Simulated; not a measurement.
# Cs2Ni2Br6, a composed functional: a self-consistent calculation at fixed positions

Program: an electronic-structure code (development build), plane waves with its own PAW datasets. The cell is a known structure type with other elements put in, then strained and with its atoms displaced. It was generated, and needn't be a real material.

## Input

Lengths are in Å, energies in eV and positions fractional. Keys for the starting density, mixing and convergence are left out.

```yaml
crystal:
  lattice:
    - [7.488712, -0.01314, 0.010275]
    - [-3.755735, 6.49913, -0.062167]
    - [0.008608, -0.055168, 6.282109]
  atoms:
    - { symbol: Cs, position: [0.311704, 0.680512, 0.686269] }
    - { symbol: Cs, position: [0.688821, 0.391612, 0.185375] }
    - { symbol: Ni, position: [0.004351, 0.997764, 0.023528] }
    - { symbol: Ni, position: [0.956579, 0.975701, 0.534096] }
    - { symbol: Br, position: [0.197292, 0.331113, 0.275191] }
    - { symbol: Br, position: [0.918387, 0.169077, 0.699619] }
    - { symbol: Br, position: [0.675834, 0.822132, 0.220815] }
    - { symbol: Br, position: [0.871253, 0.654957, 0.70679] }
    - { symbol: Br, position: [0.138691, 0.835264, 0.207173] }
    - { symbol: Br, position: [0.351075, 0.167995, 0.806969] }
kpoints:
  mp_grid: { grid: [2, 2, 2], shift: [0, 0, 0] }
magnetization:
  spin_polarized: false
scf:
  occupations: { method: fermi_dirac }
hamiltonian:
  pseudopotentials: { kind: paw }
  xc:
    exchange: pbe
    correlation: pbe
    exx: { coeff: 0.421, omega: 0.116 }
basis:
  ecutwfc: 420
```

## Result

The hybrid ran on the mesh above. Its free energy and density were then corrected to a 3×3×3 mesh, by adding the change that a PBE run showed between the two meshes.

- Free energy: -39758.4165 eV per cell, -3975.8416 eV per atom (its zero depends on the PAW datasets)
- Valence electrons: 96
- k-points at the start of the run: 8
- Spin: not polarised

Electrons near each atom are the smooth valence density's integral over a sphere (radii in Å: Cs 1.40, Ni 1.38, Br 1.40). The spheres may overlap, only waves up to 11 Å⁻¹ are summed, and the values aren't ionic charges.

| Atom | Electrons |
|---|---|
| Cs 1 | 6.71 |
| Cs 2 | 6.72 |
| Ni 3 | 17.28 |
| Ni 4 | 17.76 |
| Br 5 | 6.12 |
| Br 6 | 6.68 |
| Br 7 | 6.16 |
| Br 8 | 6.17 |
| Br 9 | 6.19 |
| Br 10 | 6.12 |

Long-wave Fourier components of the smooth valence density, as the integral over the cell of the density times exp(-iG·r), in electrons:

| h k l | d, Å | Re | Im |
|---|---|---|---|
| 1 -1 0 | 6.497 | 35.8 | -2.09 |
| 0 1 0 | 6.492 | 30.0 | 4.44 |
| 1 0 0 | 6.477 | 36.2 | 1.54 |
| 0 0 1 | 6.281 | 0.62 | 0.55 |
| 0 1 -1 | 4.554 | 1.87 | -6.49 |
| 1 -1 1 | 4.541 | -0.52 | -11.5 |
| 1 0 -1 | 4.524 | -4.69 | -6.03 |
| 1 0 1 | 4.495 | 0.08 | -0.29 |
| 1 -1 -1 | 4.491 | 2.67 | -6.28 |
| 0 1 1 | 4.475 | 1.93 | -1.44 |
| 1 -2 0 | 3.753 | 29.8 | 4.87 |
| 2 -1 0 | 3.744 | 30.2 | 6.51 |
| 1 1 0 | 3.741 | 27.4 | 4.49 |
| 2 -2 0 | 3.248 | 12.0 | 5.38 |

This state isn't known to be the ground state. Spin polarisation was switched off, and a magnetic state may lie much lower.
